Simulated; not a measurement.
# Ba2Co2Sb2F2, r2SCAN with spin-orbit coupling: a self-consistent calculation at fixed positions

Program: an electronic-structure code (development build), plane waves with its own PAW datasets. The cell is a known structure type with other elements put in, at an estimated volume. It was generated, and needn't be a real material.

## Input

Lengths are in Å, energies in eV and positions fractional. Keys for the starting density, mixing and convergence are left out.

```yaml
crystal:
  lattice:
    - [4.340972, 0.0, 0.0]
    - [0.0, 4.340972, 0.0]
    - [0.0, 0.0, 9.233287]
  atoms:
    - { symbol: Ba, position: [0.25, 0.25, 0.35865] }
    - { symbol: Ba, position: [0.75, 0.75, 0.64135] }
    - { symbol: Co, position: [0.25, 0.75, 0.0], spin: 3, spin_axis: [1.0, 0.0, 0.0] }
    - { symbol: Co, position: [0.75, 0.25, 0.0], spin: 3, spin_axis: [1.0, 0.0, 0.0] }
    - { symbol: Sb, position: [0.25, 0.25, 0.81486] }
    - { symbol: Sb, position: [0.75, 0.75, 0.18514] }
    - { symbol: F, position: [0.25, 0.75, 0.5] }
    - { symbol: F, position: [0.75, 0.25, 0.5] }
kpoints:
  mp_grid: { grid: [4, 4, 2], shift: [0.5, 0.5, 0.5] }
magnetization:
  noncollinear: true
  spin_orbit: true
scf:
  occupations: { method: fermi_dirac, width: 0.0114 }
hamiltonian:
  pseudopotentials: { kind: paw_fr }
  xc: r2scan
basis:
  ecutwfc: 500
```

## Result

- Free energy: -36765.9835 eV per cell, -4595.7479 eV per atom (its zero depends on the PAW datasets)
- Energy extrapolated to zero smearing: -36765.9828 eV per cell
- Valence electrons: 98
- k-points at the start of the run: 4
- Spin: spinor wavefunctions
- Total spin moment of the cell: about (4.9, 0.0, 0.0) μB

Electrons near each atom are the smooth valence density's integral over a sphere (radii in Å: Ba 1.40, Co 1.39, Sb 1.40, F 0.96). The spheres may overlap, only waves up to 11 Å⁻¹ are summed, and the values aren't ionic charges. The spin moments are the program's own, under a smooth weight round each atom that overlaps its neighbours', so an atom can show some of a neighbour's spin and they needn't add up to the total.

| Atom | Electrons | Spin moment (x, y, z), μB |
|---|---|---|
| Ba 1 | 7.41 | 0.01, 0.00, 0.00 |
| Ba 2 | 7.41 | 0.01, 0.00, 0.00 |
| Co 3 | 16.11 | 2.10, 0.00, 0.00 |
| Co 4 | 16.11 | 2.10, 0.00, 0.00 |
| Sb 5 | 13.24 | 0.06, 0.00, 0.00 |
| Sb 6 | 13.24 | 0.06, 0.00, 0.00 |
| F 7 | 6.77 | 0.01, 0.00, 0.00 |
| F 8 | 6.77 | 0.01, 0.00, 0.00 |

Long-wave Fourier components of the smooth valence density, as its integral over the cell times exp(-iG·r), in electrons:

| h k l | d, Å | Re | Im |
|---|---|---|---|
| 0 0 1 | 9.233 | 19.2 | 0.00 |
| 0 0 2 | 4.617 | 23.6 | 0.00 |
| 0 1 1 | 3.929 | 12.0 | 0.00 |
| 0 1 -1 | 3.929 | -12.0 | 0.00 |
| 1 0 1 | 3.929 | 11.9 | 0.00 |
| 1 0 -1 | 3.929 | -11.9 | 0.00 |
| 0 1 2 | 3.163 | 20.9 | 0.00 |
| 0 1 -2 | 3.163 | -20.9 | 0.00 |
| 1 0 2 | 3.163 | 20.8 | 0.00 |
| 1 0 -2 | 3.163 | -20.8 | 0.00 |
| 0 0 3 | 3.078 | 3.47 | 0.00 |
| 1 1 0 | 3.070 | 11.2 | 0.00 |
| 1 -1 0 | 3.070 | -11.2 | 0.00 |
| 1 1 1 | 2.913 | 11.0 | 0.00 |

A later search on this cell and these settings reached a state 8.8 meV per atom lower, so the state above isn't the ground state.
